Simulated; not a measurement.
# Cu8BaS6, r2SCAN: a self-consistent calculation at fixed positions

Program: an electronic-structure code (development build), plane waves with its own PAW datasets. The cell is a crystal's, with a point defect. It was generated, and needn't be a real material.

## Input

Lengths are in Å, energies in eV and positions fractional. Keys for the starting density, mixing and convergence are left out.

```yaml
crystal:
  lattice:
    - [4.064891, -0.005594, -0.038489]
    - [2.042, -6.725851, -0.0515]
    - [0.098379, -0.04827, -10.235516]
  atoms:
    - { symbol: Cu, position: [0.098525, 0.789334, 0.47306] }
    - { symbol: Cu, position: [0.898571, 0.213634, 0.969101] }
    - { symbol: Cu, position: [0.898762, 0.200907, 0.534894] }
    - { symbol: Cu, position: [0.112981, 0.789121, 0.031218] }
    - { symbol: Ba, position: [0.243892, 0.501518, 0.75174] }
    - { symbol: S, position: [0.074467, 0.873111, 0.252251] }
    - { symbol: S, position: [0.945373, 0.140084, 0.753854] }
    - { symbol: S, position: [0.638627, 0.697709, 0.551666] }
    - { symbol: S, position: [0.337231, 0.299209, 0.052297] }
    - { symbol: S, position: [0.354262, 0.299255, 0.445954] }
    - { symbol: S, position: [0.656122, 0.694102, 0.946986] }
    - { symbol: Cu, position: [0.504061, 0.0028, 0.624496] }
    - { symbol: Cu, position: [0.499737, 0.994662, 0.128557] }
    - { symbol: Cu, position: [0.516127, 0.997746, 0.370225] }
    - { symbol: Cu, position: [0.484134, 0.008476, 0.873129] }
kpoints:
  mp_grid: { grid: [5, 3, 2], shift: [0.5, 0.0, 0.0] }
magnetization:
  spin_polarized: false
scf:
  occupations: { method: methfessel_paxton, width: 0.0434 }
  lower_state_search: "off"
hamiltonian:
  pseudopotentials: { kind: paw }
  xc: r2scan
basis:
  ecutwfc: 500
```

## Result

- Free energy: -64455.7324 eV per cell, -4297.0488 eV per atom (its zero depends on the PAW datasets)
- Energy extrapolated to zero smearing: -64455.7328 eV per cell
- Valence electrons: 198
- k-points at the start of the run: 16
- Spin: not polarised

Electrons near each atom are the smooth valence density's integral over a sphere (radii in Å: Cu 1.40, Ba 1.40, S 1.32). The spheres may overlap, only waves up to 11 Å⁻¹ are summed, and the values aren't ionic charges.

| Atom | Electrons |
|---|---|
| Cu 1 | 18.69 |
| Cu 2 | 18.76 |
| Cu 3 | 18.69 |
| Cu 4 | 18.64 |
| Ba 5 | 7.40 |
| S 6 | 5.39 |
| S 7 | 5.50 |
| S 8 | 5.49 |
| S 9 | 5.41 |
| S 10 | 5.37 |
| S 11 | 5.45 |
| Cu 12 | 18.69 |
| Cu 13 | 18.68 |
| Cu 14 | 18.68 |
| Cu 15 | 18.68 |

Long-wave Fourier components of the smooth valence density, as its integral over the cell times exp(-iG·r), in electrons:

| h k l | d, Å | Re | Im |
|---|---|---|---|
| 0 0 1 | 10.234 | 0.07 | 9.06 |
| 0 1 0 | 6.723 | 82.0 | -0.52 |
| 0 1 1 | 5.643 | 13.9 | -8.36 |
| 0 1 -1 | 5.595 | -17.1 | 6.49 |
| 0 0 2 | 5.117 | 59.9 | -1.03 |
| 0 1 2 | 4.090 | 10.8 | -0.03 |
| 0 1 -2 | 4.053 | 8.41 | 1.85 |
| 1 1 0 | 3.893 | -15.7 | 4.54 |
| 1 0 0 | 3.888 | -14.7 | -5.84 |
| 1 1 1 | 3.665 | 9.70 | -3.88 |
| 1 0 1 | 3.653 | -7.35 | -2.10 |
| 1 0 -1 | 3.616 | 6.95 | -4.89 |
| 1 1 -1 | 3.614 | -10.4 | -5.14 |
| 0 0 3 | 3.411 | -0.45 | -0.63 |

This state isn't known to be the ground state.
